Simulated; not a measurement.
# Au3In3Yb3, a composed functional: a self-consistent calculation at fixed positions

Program: an electronic-structure code (development build), plane waves with its own PAW datasets. The cell is strained, with displaced atoms. It was generated, and needn't be a real material.

## Input

Lengths are in Å, energies in eV and positions fractional. Keys for the starting density, mixing and convergence are left out.

```yaml
crystal:
  lattice:
    - [3.749678, 6.632931, 0.025787]
    - [-3.833823, 6.681513, 0.026808]
    - [-0.000534, 0.015864, 4.018786]
  atoms:
    - { symbol: Au, position: [0.318817, 0.342049, 0.003501] }
    - { symbol: Au, position: [0.669291, 0.672414, 0.992992] }
    - { symbol: Au, position: [0.98963, 0.99539, 0.50457] }
    - { symbol: In, position: [0.239777, 0.757054, 0.975363] }
    - { symbol: In, position: [0.754585, 0.009058, 0.005778] }
    - { symbol: In, position: [0.007072, 0.250746, 0.999087] }
    - { symbol: Yb, position: [0.597884, 0.393135, 0.506652] }
    - { symbol: Yb, position: [0.415799, 5.8e-05, 0.514783] }
    - { symbol: Yb, position: [0.99547, 0.584931, 0.487353] }
kpoints:
  mp_grid: { grid: [3, 3, 5], shift: [0.0, 0.0, 0.0] }
magnetization:
  spin_polarized: false
scf:
  occupations: { method: fermi_dirac }
  lower_state_search: "off"
hamiltonian:
  pseudopotentials: { kind: paw }
  xc: { exchange: { b88: 0.8, slater: 0.2 }, correlation: pbesol }
basis:
  ecutwfc: 420
```

## Result

- Free energy: -97442.5173 eV per cell, -10826.9464 eV per atom (its zero depends on the PAW datasets)
- Energy extrapolated to zero smearing: -97442.3152 eV per cell
- Valence electrons: 168
- k-points at the start of the run: 23
- Spin: not polarised

Electrons near each atom are the smooth valence density's integral over a sphere (radii in Å: Au 1.40, In 1.40, Yb 1.40). The spheres may overlap, only waves up to 11 Å⁻¹ are summed, and the values aren't ionic charges.

| Atom | Electrons |
|---|---|
| Au 1 | 17.95 |
| Au 2 | 17.92 |
| Au 3 | 18.10 |
| In 4 | 11.58 |
| In 5 | 11.65 |
| In 6 | 11.58 |
| Yb 7 | 22.03 |
| Yb 8 | 22.03 |
| Yb 9 | 22.07 |

Long-wave Fourier components of the smooth valence density, as its integral over the cell times exp(-iG·r), in electrons:

| h k l | d, Å | Re | Im |
|---|---|---|---|
| 1 1 0 | 6.657 | -5.72 | 2.74 |
| 0 1 0 | 6.625 | -2.48 | -1.85 |
| 1 0 0 | 6.553 | -0.80 | 2.24 |
| 0 0 1 | 4.019 | -14.3 | 2.94 |
| 1 2 0 | 3.852 | 13.9 | -19.0 |
| 2 1 0 | 3.809 | 9.35 | 20.5 |
| 1 -1 0 | 3.792 | 6.24 | -17.1 |
| 1 1 1 | 3.452 | -2.97 | 0.43 |
| 0 1 1 | 3.442 | -7.04 | 3.96 |
| 1 0 1 | 3.432 | -2.38 | -6.46 |
| 0 1 -1 | 3.430 | -5.29 | -0.61 |
| 1 1 -1 | 3.428 | -7.92 | -3.65 |
| 1 0 -1 | 3.420 | -4.89 | -0.28 |
| 2 2 0 | 3.328 | 28.8 | 7.49 |

This state isn't known to be the ground state.
